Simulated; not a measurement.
# C4O8, a composed functional: a self-consistent calculation at fixed positions

Program: an electronic-structure code (development build), plane waves with its own PAW datasets. The cell is strained, with displaced atoms. It was generated, and needn't be a real material.

## Input

Lengths are in Å, energies in eV and positions fractional. Keys for the starting density, mixing and convergence are left out.

```yaml
crystal:
  lattice:
    - [5.78564027, -0.02182925, 0.00959607]
    - [-0.02182925, 5.75586208, 0.0151764]
    - [0.00959607, 0.0151764, 5.73675367]
  atoms:
    - { symbol: C, position: [0.01052363, 0.99239279, 0.99348302] }
    - { symbol: C, position: [0.50061754, 0.01383659, 0.50933539] }
    - { symbol: C, position: [0.51224552, 0.5064838, 0.00212656] }
    - { symbol: C, position: [0.99461742, 0.49140792, 0.49722209] }
    - { symbol: O, position: [0.1158575, 0.1109, 0.11215822] }
    - { symbol: O, position: [0.38239549, 0.8995561, 0.59597543] }
    - { symbol: O, position: [0.61336819, 0.39370231, 0.89762402] }
    - { symbol: O, position: [0.89571195, 0.60935591, 0.39102088] }
    - { symbol: O, position: [0.89021027, 0.88498837, 0.88019411] }
    - { symbol: O, position: [0.60087636, 0.10738272, 0.38921555] }
    - { symbol: O, position: [0.3944126, 0.61161698, 0.10658552] }
    - { symbol: O, position: [0.1183073, 0.39087974, 0.5976998] }
kpoints:
  mp_grid: { grid: [3, 3, 3], shift: [0.0, 0.0, 0.5] }
magnetization:
  spin_polarized: false
scf:
  occupations: { method: gaussian, width: 0.0218 }
  lower_state_search: "off"
hamiltonian:
  pseudopotentials: { kind: paw }
  xc: { exchange: { rpw86: 0.69, rpbe: 0.31 }, correlation: lyp }
basis:
  ecutwfc: 420
```

## Result

- Free energy: -5589.6452 eV per cell, -465.8038 eV per atom (its zero depends on the PAW datasets)
- Energy extrapolated to zero smearing: -5589.6452 eV per cell
- Valence electrons: 64
- k-points at the start of the run: 14
- Spin: not polarised

Electrons near each atom are the smooth valence density's integral over a sphere (radii in Å: C 1.06, O 0.95). The spheres may overlap, only waves up to 11 Å⁻¹ are summed, and the values aren't ionic charges.

| Atom | Electrons |
|---|---|
| C 1 | 6.26 |
| C 2 | 7.26 |
| C 3 | 6.96 |
| C 4 | 6.90 |
| O 5 | 6.04 |
| O 6 | 6.23 |
| O 7 | 6.23 |
| O 8 | 6.19 |
| O 9 | 6.05 |
| O 10 | 6.28 |
| O 11 | 6.16 |
| O 12 | 6.17 |

Long-wave Fourier components of the smooth valence density, as its integral over the cell times exp(-iG·r), in electrons:

| h k l | d, Å | Re | Im |
|---|---|---|---|
| 1 0 0 | 5.785 | -0.26 | -0.67 |
| 0 1 0 | 5.756 | 0.04 | -0.08 |
| 0 0 1 | 5.737 | -0.63 | -0.45 |
| 1 -1 0 | 4.096 | 0.08 | -1.56 |
| 1 0 1 | 4.080 | -0.92 | 1.33 |
| 0 1 1 | 4.074 | -1.02 | 1.14 |
| 1 0 -1 | 4.067 | 0.05 | 0.39 |
| 1 1 0 | 4.065 | -0.79 | -0.41 |
| 0 1 -1 | 4.052 | -0.38 | 0.26 |
| 1 -1 -1 | 3.336 | 26.0 | -0.91 |
| 1 -1 1 | 3.331 | 26.4 | 0.55 |
| 1 1 1 | 3.326 | 25.9 | -0.34 |
| 1 1 -1 | 3.307 | 27.1 | -1.24 |
| 2 0 0 | 2.893 | 14.0 | -0.51 |

This state isn't known to be the ground state.
